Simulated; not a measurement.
# ReB2, r2SCAN: a self-consistent calculation at fixed positions

Program: an electronic-structure code (development build), plane waves with its own PAW datasets. The cell is a known structure type with other elements put in, at an estimated volume. It was generated, and needn't be a real material.

## Input

Lengths are in Å, energies in eV and positions fractional. Keys for the starting density, mixing and convergence are left out.

```yaml
crystal:
  lattice:
    - [1.520906, 2.634286, 0.0]
    - [-1.520906, 2.634286, 0.0]
    - [0.0, 0.0, 3.057827]
  atoms:
    - { symbol: Re, position: [0.0, 0.0, 0.0] }
    - { symbol: B, position: [0.3333, 0.3334, 0.5] }
    - { symbol: B, position: [0.6666, 0.6667, 0.5] }
kpoints:
  mp_grid: { grid: [7, 7, 6], shift: [0.0, 0.0, 0.0] }
magnetization:
  spin_polarized: false
scf:
  occupations: { method: fermi_dirac }
  lower_state_search: "off"
hamiltonian:
  pseudopotentials: { kind: paw }
  xc: r2scan
basis:
  ecutwfc: 500
```

## Result

- Free energy: -11192.7976 eV per cell, -3730.9325 eV per atom (its zero depends on the PAW datasets)
- Energy extrapolated to zero smearing: -11192.7648 eV per cell
- Valence electrons: 21
- k-points at the start of the run: 64
- Spin: not polarised

Electrons near each atom are the smooth valence density's integral over a sphere (radii in Å: Re 1.40, B 1.15). The spheres may overlap, only waves up to 11 Å⁻¹ are summed, and the values aren't ionic charges.

| Atom | Electrons |
|---|---|
| Re 1 | 14.24 |
| B 2 | 3.67 |
| B 3 | 3.67 |

Long-wave Fourier components of the smooth valence density, as its integral over the cell times exp(-iG·r), in electrons:

| h k l | d, Å | Re | Im |
|---|---|---|---|
| 0 0 1 | 3.058 | 5.55 | 0.00 |
| 0 1 0 | 2.634 | 5.96 | 0.00 |
| 1 0 0 | 2.634 | 5.96 | 0.00 |
| 1 1 0 | 2.634 | 5.96 | 0.00 |
| 0 1 1 | 1.996 | 5.06 | 0.00 |
| 0 1 -1 | 1.996 | 5.06 | 0.00 |
| 1 0 1 | 1.996 | 5.06 | 0.00 |
| 1 0 -1 | 1.996 | 5.06 | 0.00 |
| 1 1 1 | 1.996 | 5.06 | 0.00 |
| 1 1 -1 | 1.996 | 5.06 | 0.00 |
| 0 0 2 | 1.529 | 2.60 | 0.00 |
| 1 -1 0 | 1.521 | 2.48 | 0.00 |
| 1 2 0 | 1.521 | 2.48 | 0.00 |
| 2 1 0 | 1.521 | 2.48 | 0.00 |

This state isn't known to be the ground state.
